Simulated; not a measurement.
# Sr2H2Br2, r2SCAN: a self-consistent calculation at fixed positions

Program: an electronic-structure code (development build), plane waves with its own PAW datasets. The cell is strained, with displaced atoms. It was generated, and needn't be a real material.

## Input

Lengths are in Å, energies in eV and positions fractional. Keys for the starting density, mixing and convergence are left out.

```yaml
crystal:
  lattice:
    - [4.222132, 0.005212, 0.008639]
    - [0.005212, 4.195591, -0.010321]
    - [0.014805, -0.017687, 7.186279]
  atoms:
    - { symbol: Sr, position: [0.004766, 0.543377, 0.143151] }
    - { symbol: Sr, position: [0.492235, 0.005817, 0.87454] }
    - { symbol: H, position: [0.971586, 0.04486, 0.026104] }
    - { symbol: H, position: [0.511884, 0.525038, 0.019555] }
    - { symbol: Br, position: [0.02801, 0.503334, 0.64102] }
    - { symbol: Br, position: [0.526682, 0.06595, 0.32967] }
kpoints:
  mp_grid: { grid: [4, 4, 3], shift: [0.5, 0.5, 0.5] }
magnetization:
  spin_polarized: false
scf:
  occupations: { method: fermi_dirac }
  lower_state_search: "off"
hamiltonian:
  pseudopotentials: { kind: paw }
  xc: r2scan
basis:
  ecutwfc: 500
```

## Result

- Free energy: -12736.4776 eV per cell, -2122.7463 eV per atom (its zero depends on the PAW datasets)
- Energy extrapolated to zero smearing: -12736.4776 eV per cell
- Valence electrons: 36
- k-points at the start of the run: 24
- Spin: not polarised

Electrons near each atom are the smooth valence density's integral over a sphere (radii in Å: Sr 1.40, H 0.66, Br 1.40). The spheres may overlap, only waves up to 11 Å⁻¹ are summed, and the values aren't ionic charges.

| Atom | Electrons |
|---|---|
| Sr 1 | 8.08 |
| Sr 2 | 8.04 |
| H 3 | 0.72 |
| H 4 | 0.72 |
| Br 5 | 6.10 |
| Br 6 | 6.14 |

Long-wave Fourier components of the smooth valence density, as the integral over the cell of the density times exp(-iG·r), in electrons:

| h k l | d, Å | Re | Im |
|---|---|---|---|
| 0 0 1 | 7.186 | 6.32 | -1.55 |
| 1 0 0 | 4.222 | -0.01 | -0.30 |
| 0 1 0 | 4.196 | -0.19 | -0.38 |
| 1 0 1 | 3.647 | 0.16 | -1.96 |
| 1 0 -1 | 3.634 | -2.28 | 2.08 |
| 0 1 -1 | 3.631 | 1.45 | -0.61 |
| 0 1 1 | 3.615 | 1.17 | 3.36 |
| 0 0 2 | 3.593 | -2.35 | -0.95 |
| 1 1 0 | 2.980 | -12.4 | 3.14 |
| 1 -1 0 | 2.972 | -12.9 | -1.30 |
| 1 1 -1 | 2.753 | -3.21 | -0.35 |
| 1 -1 1 | 2.753 | -2.63 | -0.16 |
| 1 1 1 | 2.752 | 0.34 | -0.54 |
| 1 0 2 | 2.742 | -0.77 | -12.5 |

This state isn't known to be the ground state.
